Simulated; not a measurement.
# O4PSi, a composed functional: a self-consistent calculation at fixed positions

Program: an electronic-structure code (development build), plane waves with its own PAW datasets. The cell is a known structure type with other elements put in, at an estimated volume. It was generated, and needn't be a real material.

## Input

Lengths are in Å, energies in eV and positions fractional. Keys for the starting density, mixing and convergence are left out.

```yaml
crystal:
  lattice:
    - [0.0, 4.551719, 0.0]
    - [4.551719, 0.0, 0.0]
    - [2.275859, 2.275859, -3.472518]
  atoms:
    - { symbol: O, position: [0.40589, 0.29022, 0.73524] }
    - { symbol: O, position: [0.70978, 0.14113, 0.26476] }
    - { symbol: O, position: [0.85887, 0.97454, 0.73524] }
    - { symbol: O, position: [0.02546, 0.59411, 0.26476] }
    - { symbol: P, position: [0.0, 0.0, 0.0] }
    - { symbol: Si, position: [0.75, 0.25, 0.5] }
kpoints:
  mp_grid: { grid: [5, 5, 5], shift: [0.0, 0.0, 0.0] }
magnetization:
  spin_polarized: false
scf:
  occupations: { method: gaussian, width: 0.0139 }
  lower_state_search: "off"
hamiltonian:
  pseudopotentials: { kind: paw }
  xc: { exchange: rpw86, correlation: pbe }
basis:
  ecutwfc: 420
```

## Result

- Free energy: -3707.5426 eV per cell, -617.9238 eV per atom (its zero depends on the PAW datasets)
- Energy extrapolated to zero smearing: -3707.5418 eV per cell
- Valence electrons: 33
- k-points at the start of the run: 21
- Spin: not polarised

Electrons near each atom are the smooth valence density's integral over a sphere (radii in Å: O 0.95, P 1.39, Si 1.40). The spheres may overlap, only waves up to 11 Å⁻¹ are summed, and the values aren't ionic charges.

| Atom | Electrons |
|---|---|
| O 1 | 6.02 |
| O 2 | 6.02 |
| O 3 | 6.02 |
| O 4 | 6.02 |
| P 5 | 6.86 |
| Si 6 | 9.90 |

Long-wave Fourier components of the smooth valence density, as its integral over the cell times exp(-iG·r), in electrons:

| h k l | d, Å | Re | Im |
|---|---|---|---|
| 0 1 0 | 3.807 | 4.96 | -6.76 |
| 1 0 0 | 3.807 | 4.96 | 6.76 |
| 0 1 1 | 3.807 | 4.96 | 6.76 |
| 1 0 1 | 3.807 | 4.96 | -6.76 |
| 0 0 1 | 3.473 | -1.19 | 0.00 |
| 1 1 1 | 3.219 | -0.92 | 0.00 |
| 1 -1 0 | 3.219 | -0.92 | 0.00 |
| 1 1 0 | 2.361 | 1.32 | 12.4 |
| 1 -1 1 | 2.361 | 1.32 | 12.4 |
| 1 -1 -1 | 2.361 | 1.32 | -12.4 |
| 1 1 2 | 2.361 | 1.32 | -12.4 |
| 0 2 1 | 2.276 | -8.66 | 0.00 |
| 2 0 1 | 2.276 | -8.66 | 0.00 |
| 0 1 -1 | 2.063 | -1.69 | -2.56 |

This state isn't known to be the ground state.
